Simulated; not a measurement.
# Ti4Ru2Si4, a composed functional: a self-consistent calculation at fixed positions

Program: an electronic-structure code (development build), plane waves with its own PAW datasets. The cell is a known structure type with other elements put in, then strained and with its atoms displaced. It was generated, and needn't be a real material.

## Input

Lengths are in Å, energies in eV and positions fractional. Keys for the starting density, mixing and convergence are left out.

```yaml
crystal:
  lattice:
    - [6.588075, 0.012044, -0.077703]
    - [0.012044, 6.572419, 0.046023]
    - [-0.042013, 0.024884, 3.549011]
  atoms:
    - { symbol: Ti, position: [0.14206, 0.672304, 0.546321] }
    - { symbol: Ti, position: [0.288608, 0.180004, 0.506277] }
    - { symbol: Ti, position: [0.873306, 0.297001, 0.525999] }
    - { symbol: Ti, position: [0.678552, 0.852085, 0.525549] }
    - { symbol: Ru, position: [0.002491, 0.969666, 0.022845] }
    - { symbol: Ru, position: [0.457547, 0.476774, 0.999242] }
    - { symbol: Si, position: [0.42297, 0.869323, 0.9955] }
    - { symbol: Si, position: [0.103952, 0.375412, 0.973731] }
    - { symbol: Si, position: [0.590788, 0.110698, 0.980424] }
    - { symbol: Si, position: [0.901689, 0.641765, 0.981849] }
kpoints:
  mp_grid: { grid: [2, 2, 3], shift: [0, 0, 0] }
magnetization:
  spin_polarized: false
scf:
  occupations: { method: fermi_dirac }
hamiltonian:
  pseudopotentials: { kind: paw }
  xc:
    exchange: pbe
    correlation: pbe
    exx: { coeff: 0.342, omega: 0.216 }
basis:
  ecutwfc: 420
```

## Result

The hybrid ran on the mesh above. Its free energy and density were then corrected to a 3×3×5 mesh, by adding the change that a PBE run showed between the two meshes.

- Free energy: -24305.8571 eV per cell, -2430.5857 eV per atom (its zero depends on the PAW datasets)
- Valence electrons: 96
- k-points at the start of the run: 8
- Spin: not polarised

Electrons near each atom are the smooth valence density's integral over a sphere (radii in Å: Ti 1.40, Ru 1.40, Si 1.40). The spheres may overlap, only waves up to 11 Å⁻¹ are summed, and the values aren't ionic charges.

| Atom | Electrons |
|---|---|
| Ti 1 | 11.09 |
| Ti 2 | 10.92 |
| Ti 3 | 10.96 |
| Ti 4 | 11.07 |
| Ru 5 | 15.27 |
| Ru 6 | 15.06 |
| Si 7 | 4.05 |
| Si 8 | 4.30 |
| Si 9 | 4.06 |
| Si 10 | 4.15 |

Long-wave Fourier components of the smooth valence density, as its integral over the cell times exp(-iG·r), in electrons:

| h k l | d, Å | Re | Im |
|---|---|---|---|
| 1 0 0 | 6.587 | 7.08 | -5.30 |
| 0 1 0 | 6.572 | 2.98 | -0.75 |
| 1 1 0 | 4.661 | 8.01 | 8.17 |
| 1 -1 0 | 4.643 | 14.2 | 4.50 |
| 0 0 1 | 3.548 | -3.64 | 4.64 |
| 2 0 0 | 3.293 | 8.52 | 2.48 |
| 0 2 0 | 3.286 | 1.78 | 6.46 |
| 1 0 -1 | 3.155 | -4.56 | -2.21 |
| 0 1 1 | 3.141 | -3.12 | 0.14 |
| 0 1 -1 | 3.104 | -1.00 | 4.32 |
| 1 0 1 | 3.093 | -4.52 | -1.56 |
| 2 1 0 | 2.949 | 15.4 | -4.12 |
| 1 2 0 | 2.945 | -20.9 | -2.80 |
| 2 -1 0 | 2.940 | -21.4 | -7.71 |

This state isn't known to be the ground state.
